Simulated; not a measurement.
# Te2F6Co, r2SCAN0: a self-consistent calculation at fixed positions

Program: an electronic-structure code (development build), plane waves with its own PAW datasets. The cell is a known structure type with other elements put in, at an estimated volume. It was generated, and needn't be a real material.

## Input

Lengths are in Å, energies in eV and positions fractional. Keys for the starting density, mixing and convergence are left out.

```yaml
crystal:
  lattice:
    - [0.0, 4.266836, 4.266836]
    - [4.266836, 0.0, 4.266836]
    - [4.266836, 4.266836, 0.0]
  atoms:
    - { symbol: Te, position: [0.25, 0.25, 0.25] }
    - { symbol: Te, position: [0.75, 0.75, 0.75] }
    - { symbol: F, position: [0.805, 0.195, 0.195] }
    - { symbol: F, position: [0.195, 0.805, 0.195] }
    - { symbol: F, position: [0.195, 0.805, 0.805] }
    - { symbol: F, position: [0.805, 0.195, 0.805] }
    - { symbol: F, position: [0.195, 0.195, 0.805] }
    - { symbol: F, position: [0.805, 0.805, 0.195] }
    - { symbol: Co, position: [0.0, 0.0, 0.0] }
kpoints:
  mp_grid: { grid: [2, 2, 2], shift: [0, 0, 0] }
magnetization:
  spin_polarized: false
scf:
  occupations: { method: fermi_dirac }
hamiltonian:
  pseudopotentials: { kind: paw }
  xc: r2scan0
basis:
  ecutwfc: 500
```

## Result

The hybrid ran on the mesh above. Its free energy and density were then corrected to a 4×4×4 mesh, by adding the change that an r2SCAN run showed between the two meshes.

- Free energy: -23963.3416 eV per cell, -2662.5935 eV per atom (its zero depends on the PAW datasets)
- Valence electrons: 91
- k-points at the start of the run: 3
- Spin: not polarised

Electrons near each atom are the smooth valence density's integral over a sphere (radii in Å: Te 1.40, F 0.96, Co 1.39). The spheres may overlap, only waves up to 11 Å⁻¹ are summed, and the values aren't ionic charges.

| Atom | Electrons |
|---|---|
| Te 1 | 13.50 |
| Te 2 | 13.50 |
| F 3 | 6.82 |
| F 4 | 6.82 |
| F 5 | 6.82 |
| F 6 | 6.82 |
| F 7 | 6.82 |
| F 8 | 6.82 |
| Co 9 | 21.74 |

Long-wave Fourier components of the smooth valence density, as its integral over the cell times exp(-iG·r), in electrons:

| h k l | d, Å | Re | Im |
|---|---|---|---|
| 0 0 1 | 4.927 | 27.7 | 0.00 |
| 0 1 0 | 4.927 | 27.7 | 0.00 |
| 1 0 0 | 4.927 | 27.7 | 0.00 |
| 1 1 1 | 4.927 | 27.7 | 0.00 |
| 0 1 1 | 4.267 | 6.28 | 0.00 |
| 1 0 1 | 4.267 | 6.28 | 0.00 |
| 1 1 0 | 4.267 | 6.28 | 0.00 |
| 0 1 -1 | 3.017 | 24.9 | 0.00 |
| 1 0 -1 | 3.017 | 24.9 | 0.00 |
| 1 1 2 | 3.017 | 24.9 | 0.00 |
| 1 2 1 | 3.017 | 24.9 | 0.00 |
| 1 -1 0 | 3.017 | 24.9 | 0.00 |
| 2 1 1 | 3.017 | 24.9 | 0.00 |
| 0 1 2 | 2.573 | 9.49 | 0.00 |

This state isn't known to be the ground state.
